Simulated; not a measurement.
# IrGa, PBE: a self-consistent calculation at fixed positions

Program: an electronic-structure code (development build), plane waves with its own PAW datasets. The cell matches entry 1523837 of the Crystallography Open Database, at 1.049 times its volume per atom.

## Input

Lengths are in Å, energies in eV and positions fractional. Keys for the starting density, mixing and convergence are left out.

```yaml
crystal:
  lattice:
    - [3.052056, 0.0, 0.0]
    - [0.0, 3.052056, 0.0]
    - [0.0, 0.0, 3.052056]
  atoms:
    - { symbol: Ir, position: [0.5, 0.5, 0.5] }
    - { symbol: Ga, position: [0.0, 0.0, 0.0] }
kpoints:
  mp_grid: { grid: [6, 6, 6], shift: [0.5, 0.5, 0.5] }
magnetization:
  spin_polarized: false
scf:
  occupations: { method: fermi_dirac }
  lower_state_search: "off"
hamiltonian:
  pseudopotentials: { kind: paw }
  xc: pbe
basis:
  ecutwfc: 420
```

## Result

- Free energy: -15719.0913 eV per cell, -7859.5456 eV per atom (its zero depends on the PAW datasets)
- Energy extrapolated to zero smearing: -15719.0890 eV per cell
- Valence electrons: 30
- k-points at the start of the run: 10
- Spin: not polarised

Electrons near each atom are the smooth valence density's integral over a sphere (radii in Å: Ir 1.40, Ga 1.40). The spheres may overlap, only waves up to 11 Å⁻¹ are summed, and the values aren't ionic charges.

| Atom | Electrons |
|---|---|
| Ir 1 | 16.14 |
| Ga 2 | 12.38 |

Long-wave Fourier components of the smooth valence density, as its integral over the cell times exp(-iG·r), in electrons:

| h k l | d, Å | Re | Im |
|---|---|---|---|
| 0 0 1 | 3.052 | -0.98 | 0.00 |
| 0 1 0 | 3.052 | -0.98 | 0.00 |
| 1 0 0 | 3.052 | -0.98 | 0.00 |
| 0 1 1 | 2.158 | 13.8 | 0.00 |
| 0 1 -1 | 2.158 | 13.8 | 0.00 |
| 1 0 1 | 2.158 | 13.8 | 0.00 |
| 1 0 -1 | 2.158 | 13.8 | 0.00 |
| 1 1 0 | 2.158 | 13.8 | 0.00 |
| 1 -1 0 | 2.158 | 13.8 | 0.00 |
| 1 1 1 | 1.762 | 1.85 | 0.00 |
| 1 1 -1 | 1.762 | 1.85 | 0.00 |
| 1 -1 1 | 1.762 | 1.85 | 0.00 |
| 1 -1 -1 | 1.762 | 1.85 | 0.00 |
| 0 0 2 | 1.526 | 8.48 | 0.00 |

This state isn't known to be the ground state.
